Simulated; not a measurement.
# Na4Mg2Pb2, r2SCAN: a self-consistent calculation at fixed positions

Program: an electronic-structure code (development build), plane waves with its own PAW datasets. The cell is strained, with displaced atoms. It was generated, and needn't be a real material.

## Input

Lengths are in Å, energies in eV and positions fractional. Keys for the starting density, mixing and convergence are left out.

```yaml
crystal:
  lattice:
    - [5.28323, -0.032041, 0.044107]
    - [-2.669364, 4.486636, -0.064284]
    - [0.087792, -0.097059, 10.339189]
  atoms:
    - { symbol: Na, position: [0.342644, 0.720252, 0.618717] }
    - { symbol: Na, position: [0.696666, 0.320095, 0.043566] }
    - { symbol: Na, position: [0.357376, 0.665753, 0.936135] }
    - { symbol: Na, position: [0.605669, 0.264395, 0.440402] }
    - { symbol: Mg, position: [0.012806, 0.964374, 0.266852] }
    - { symbol: Mg, position: [0.982336, 0.994592, 0.756166] }
    - { symbol: Pb, position: [0.316682, 0.615584, 0.254811] }
    - { symbol: Pb, position: [0.679708, 0.301682, 0.726433] }
kpoints:
  mp_grid: { grid: [4, 4, 2], shift: [0.0, 0.5, 0.0] }
magnetization:
  spin_polarized: false
scf:
  occupations: { method: fermi_dirac }
  lower_state_search: "off"
hamiltonian:
  pseudopotentials: { kind: paw }
  xc: r2scan
basis:
  ecutwfc: 500
```

## Result

- Free energy: -33650.1892 eV per cell, -4206.2736 eV per atom (its zero depends on the PAW datasets)
- Energy extrapolated to zero smearing: -33650.1729 eV per cell
- Valence electrons: 84
- k-points at the start of the run: 16
- Spin: not polarised

Electrons near each atom are the smooth valence density's integral over a sphere (radii in Å: Na 1.40, Mg 1.40, Pb 1.40). The spheres may overlap, only waves up to 11 Å⁻¹ are summed, and the values aren't ionic charges.

| Atom | Electrons |
|---|---|
| Na 1 | 8.31 |
| Na 2 | 8.21 |
| Na 3 | 8.22 |
| Na 4 | 8.25 |
| Mg 5 | 8.76 |
| Mg 6 | 8.78 |
| Pb 7 | 12.10 |
| Pb 8 | 12.19 |

Long-wave Fourier components of the smooth valence density, as the integral over the cell of the density times exp(-iG·r), in electrons:

| h k l | d, Å | Re | Im |
|---|---|---|---|
| 0 0 1 | 10.337 | -1.12 | 3.61 |
| 0 0 2 | 5.168 | -20.4 | -1.05 |
| 1 -1 0 | 4.572 | -12.5 | 1.58 |
| 1 0 0 | 4.524 | -9.80 | -0.24 |
| 0 1 0 | 4.470 | -4.08 | -1.32 |
| 1 -1 1 | 4.219 | 4.38 | -1.12 |
| 1 0 1 | 4.152 | -7.48 | -1.19 |
| 1 -1 -1 | 4.145 | -2.69 | 9.87 |
| 1 0 -1 | 4.137 | 11.5 | 2.68 |
| 0 1 -1 | 4.131 | -10.1 | -1.24 |
| 0 1 1 | 4.075 | 0.65 | 5.13 |
| 1 -1 2 | 3.466 | -15.2 | 2.56 |
| 0 0 3 | 3.446 | 14.4 | 1.01 |
| 0 1 -2 | 3.413 | -12.0 | -7.91 |

This state isn't known to be the ground state.
